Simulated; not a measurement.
# SeFe2, PBE +U with spin-orbit coupling: a self-consistent calculation at fixed positions

Program: an electronic-structure code (development build), plane waves with its own PAW datasets. The cell is a known structure type with other elements put in, then strained and with its atoms displaced. It was generated, and needn't be a real material.

## Input

Lengths are in Å, energies in eV and positions fractional. Keys for the starting density, mixing and convergence are left out.

```yaml
crystal:
  lattice:
    - [0.005494, 3.082626, 3.077701]
    - [3.080926, 0.003303, 3.079893]
    - [3.073758, 3.07765, 0.01047]
  atoms:
    - { symbol: Se, position: [0.983996, 0.022635, 0.998778] }
    - { symbol: Fe, position: [0.254061, 0.25175, 0.24526], spin: 4, spin_axis: [0.70666, 0.70755, 0.00241] }
    - { symbol: Fe, position: [0.752227, 0.74121, 0.760956], spin: 4, spin_axis: [0.70666, 0.70755, 0.00241] }
kpoints:
  mp_grid: { grid: [5, 5, 5], shift: [0.0, 0.5, 0.5] }
magnetization:
  noncollinear: true
  spin_orbit: true
scf:
  occupations: { method: fermi_dirac }
hamiltonian:
  pseudopotentials: { kind: paw_fr }
  xc: pbe
  hubbard:
    projectors: all-electron-ortho-atomic
    sites: [{ species: Fe, l: d, u_eff: 1.6 }]
basis:
  ecutwfc: 420
```

## Result

- Free energy: -14427.5173 eV per cell, -4809.1724 eV per atom (its zero depends on the PAW datasets)
- Energy extrapolated to zero smearing: -14427.4706 eV per cell
- Valence electrons: 48
- k-points at the start of the run: 125
- Spin: spinor wavefunctions
- Total spin moment of the cell: about (5.2, -1.8, 2.6) μB

Electrons near each atom are the smooth valence density's integral over a sphere (radii in Å: Se 1.40, Fe 1.40). The spheres may overlap, only waves up to 11 Å⁻¹ are summed, and the values aren't ionic charges. The spin moments are the program's own, under a smooth weight round each atom that overlaps its neighbours', so an atom can show some of a neighbour's spin and they needn't add up to the total.

| Atom | Electrons | Spin moment (x, y, z), μB |
|---|---|---|
| Se 1 | 15.15 | 0.07, -0.02, 0.04 |
| Fe 2 | 15.15 | 2.42, -0.81, 1.21 |
| Fe 3 | 15.16 | 2.41, -0.81, 1.21 |

Eigenvalues of the Hubbard occupation matrices (spin and orbital together):

- Fe 2 3d: 0.10 0.11 0.13 0.77 0.77 0.98 0.98 0.98 0.99 0.99
- Fe 3 3d: 0.10 0.11 0.13 0.77 0.77 0.98 0.98 0.98 0.99 0.99

Long-wave Fourier components of the smooth valence density, as its integral over the cell times exp(-iG·r), in electrons:

| h k l | d, Å | Re | Im |
|---|---|---|---|
| 1 1 1 | 3.559 | 11.7 | -0.40 |
| 0 1 0 | 3.554 | 11.0 | -1.72 |
| 1 0 0 | 3.550 | 11.7 | 1.21 |
| 0 0 1 | 3.543 | 13.2 | 0.07 |
| 1 0 1 | 3.079 | -12.1 | 2.12 |
| 0 1 1 | 3.075 | -12.2 | -1.56 |
| 1 1 0 | 3.074 | -12.1 | -0.52 |
| 1 2 1 | 2.178 | 26.5 | -1.38 |
| 2 1 1 | 2.178 | 26.7 | -0.12 |
| 1 -1 0 | 2.176 | 26.4 | 1.24 |
| 1 1 2 | 2.175 | 26.6 | -0.89 |
| 0 1 -1 | 2.172 | 26.5 | -0.49 |
| 1 0 -1 | 2.169 | 26.5 | 0.77 |
| 2 1 2 | 1.858 | 7.98 | 0.50 |

This state isn't known to be the ground state.
